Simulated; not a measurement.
# Co4La2, a composed functional: a self-consistent calculation at fixed positions

Program: an electronic-structure code (development build), plane waves with its own PAW datasets. The cell is a known structure type with other elements put in, at an estimated volume. It was generated, and needn't be a real material.

## Input

Lengths are in Å, energies in eV and positions fractional. Keys for the starting density, mixing and convergence are left out.

```yaml
crystal:
  lattice:
    - [0.0, 3.869247, 3.869247]
    - [3.869247, 0.0, 3.869247]
    - [3.869247, 3.869247, 0.0]
  atoms:
    - { symbol: Co, position: [0.625, 0.625, 0.625] }
    - { symbol: Co, position: [0.125, 0.625, 0.625] }
    - { symbol: Co, position: [0.625, 0.625, 0.125] }
    - { symbol: Co, position: [0.625, 0.125, 0.625] }
    - { symbol: La, position: [0.0, 0.0, 0.0] }
    - { symbol: La, position: [0.25, 0.25, 0.25] }
kpoints:
  mp_grid: { grid: [2, 2, 2], shift: [0, 0, 0] }
magnetization:
  spin_polarized: false
scf:
  occupations: { method: fermi_dirac }
hamiltonian:
  pseudopotentials: { kind: paw }
  xc: { preset: r2scan0, exx: 0.364 }
basis:
  ecutwfc: 500
```

## Result

The hybrid ran on the mesh above. Its free energy and density were then corrected to a 4×4×4 mesh, by adding the change that an r2SCAN run showed between the two meshes.

- Free energy: -33031.4637 eV per cell, -5505.2439 eV per atom (its zero depends on the PAW datasets)
- Valence electrons: 90
- k-points at the start of the run: 3
- Spin: not polarised

Electrons near each atom are the smooth valence density's integral over a sphere (radii in Å: Co 1.39, La 1.40). The spheres may overlap, only waves up to 11 Å⁻¹ are summed, and the values aren't ionic charges.

| Atom | Electrons |
|---|---|
| Co 1 | 16.49 |
| Co 2 | 16.49 |
| Co 3 | 16.49 |
| Co 4 | 16.49 |
| La 5 | 8.19 |
| La 6 | 8.19 |

Long-wave Fourier components of the smooth valence density, as its integral over the cell times exp(-iG·r), in electrons:

| h k l | d, Å | Re | Im |
|---|---|---|---|
| 0 0 1 | 4.468 | -14.3 | 14.3 |
| 0 1 0 | 4.468 | -14.3 | 14.3 |
| 1 0 0 | 4.468 | -14.3 | 14.3 |
| 1 1 1 | 4.468 | -14.3 | -14.3 |
| 1 2 1 | 2.736 | 6.51 | 0.00 |
| 2 1 1 | 2.736 | 6.51 | 0.00 |
| 0 1 -1 | 2.736 | 6.51 | 0.00 |
| 1 0 -1 | 2.736 | 6.51 | 0.00 |
| 1 1 2 | 2.736 | 6.51 | 0.00 |
| 1 -1 0 | 2.736 | 6.51 | 0.00 |
| 0 1 2 | 2.333 | 17.6 | 17.6 |
| 0 2 1 | 2.333 | 17.6 | 17.6 |
| 1 0 2 | 2.333 | 17.6 | 17.6 |
| 1 1 -1 | 2.333 | 17.6 | -17.6 |

This state isn't known to be the ground state.
